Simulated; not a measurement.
# Tb2In2Ag4, PBE +U: a self-consistent calculation at fixed positions

Program: an electronic-structure code (development build), plane waves with its own PAW datasets. The cell is a slab in vacuum. It was generated, and needn't be a real material.

## Input

Lengths are in Å, energies in eV and positions fractional. Keys for the starting density, mixing and convergence are left out.

```yaml
crystal:
  lattice:
    - [4.869803, 0.0, 0.0]
    - [-2.58558, -4.037702, 0.0]
    - [0.0, 0.0, 23.74990924]
  atoms:
    - { symbol: Tb, position: [0.574642, 0.444057, 0.35789611], spin: 6.0 }
    - { symbol: Tb, position: [0.861874, 0.097306, 0.51592441], spin: 6.0 }
    - { symbol: In, position: [0.189755, 0.846158, 0.44329714] }
    - { symbol: In, position: [0.405608, 0.43996, 0.60275375] }
    - { symbol: Ag, position: [0.488912, 0.46074, 0.47505084] }
    - { symbol: Ag, position: [0.820506, 0.158176, 0.6421039] }
    - { symbol: Ag, position: [0.912351, 0.161888, 0.3828829] }
    - { symbol: Ag, position: [0.188585, 0.800276, 0.56260385] }
kpoints:
  mp_grid: { grid: [5, 5, 1], shift: [0.5, 0.0, 0.0] }
magnetization:
  spin_polarized: true
scf:
  occupations: { method: fermi_dirac }
hamiltonian:
  pseudopotentials: { kind: paw }
  xc: pbe
  hubbard:
    projectors: all-electron-ortho-atomic
    sites: [{ species: Tb, l: f, u_eff: 6.31 }]
efield:
  axis: 3
  dipole_correction: true
basis:
  ecutwfc: 420
```

## Result

- Free energy: -61443.0108 eV per cell, -7680.3763 eV per atom (its zero depends on the PAW datasets)
- Energy extrapolated to zero smearing: -61442.9339 eV per cell
- Valence electrons: 140
- k-points at the start of the run: 13
- Spin: collinear
- Total spin moment of the cell: about 12.7 μB

Electrons near each atom are the smooth valence density's integral over a sphere (radii in Å: Tb 1.40, In 1.40, Ag 1.40). The spheres may overlap, only waves up to 11 Å⁻¹ are summed, and the values aren't ionic charges. The spin moments are the program's own, from other spheres that don't overlap.

| Atom | Electrons | Spin moment, μB |
|---|---|---|
| Tb 1 | 16.74 | 6.08 |
| Tb 2 | 16.87 | 6.07 |
| In 3 | 11.65 | -0.01 |
| In 4 | 11.57 | 0.02 |
| Ag 5 | 18.34 | 0.00 |
| Ag 6 | 18.01 | 0.01 |
| Ag 7 | 18.21 | 0.00 |
| Ag 8 | 18.20 | 0.01 |

Long-wave Fourier components of the smooth valence density, as its integral over the cell times exp(-iG·r), in electrons:

| h k l | d, Å | Re | Im |
|---|---|---|---|
| 0 0 1 | 23.750 | -115 | -3.18 |
| 0 0 2 | 11.875 | 55.4 | 3.33 |
| 0 0 3 | 7.917 | 1.33 | 0.01 |
| 0 0 4 | 5.938 | -26.0 | -4.57 |
| 0 0 5 | 4.750 | 15.4 | 7.13 |
| 1 -1 0 | 4.239 | 10.4 | 13.7 |
| 1 -1 1 | 4.173 | -18.6 | -22.2 |
| 1 -1 -1 | 4.173 | 0.89 | 3.36 |
| 1 0 0 | 4.101 | 2.43 | 9.33 |
| 1 0 1 | 4.041 | 1.59 | 2.89 |
| 1 0 -1 | 4.041 | -6.10 | -7.97 |
| 0 1 0 | 4.038 | 1.33 | -23.1 |
| 1 -1 2 | 3.992 | 16.5 | 16.7 |
| 1 -1 -2 | 3.992 | -5.56 | -17.3 |

This state isn't known to be the ground state. An open f shell has many self-consistent states, and a run often ends in a higher one.
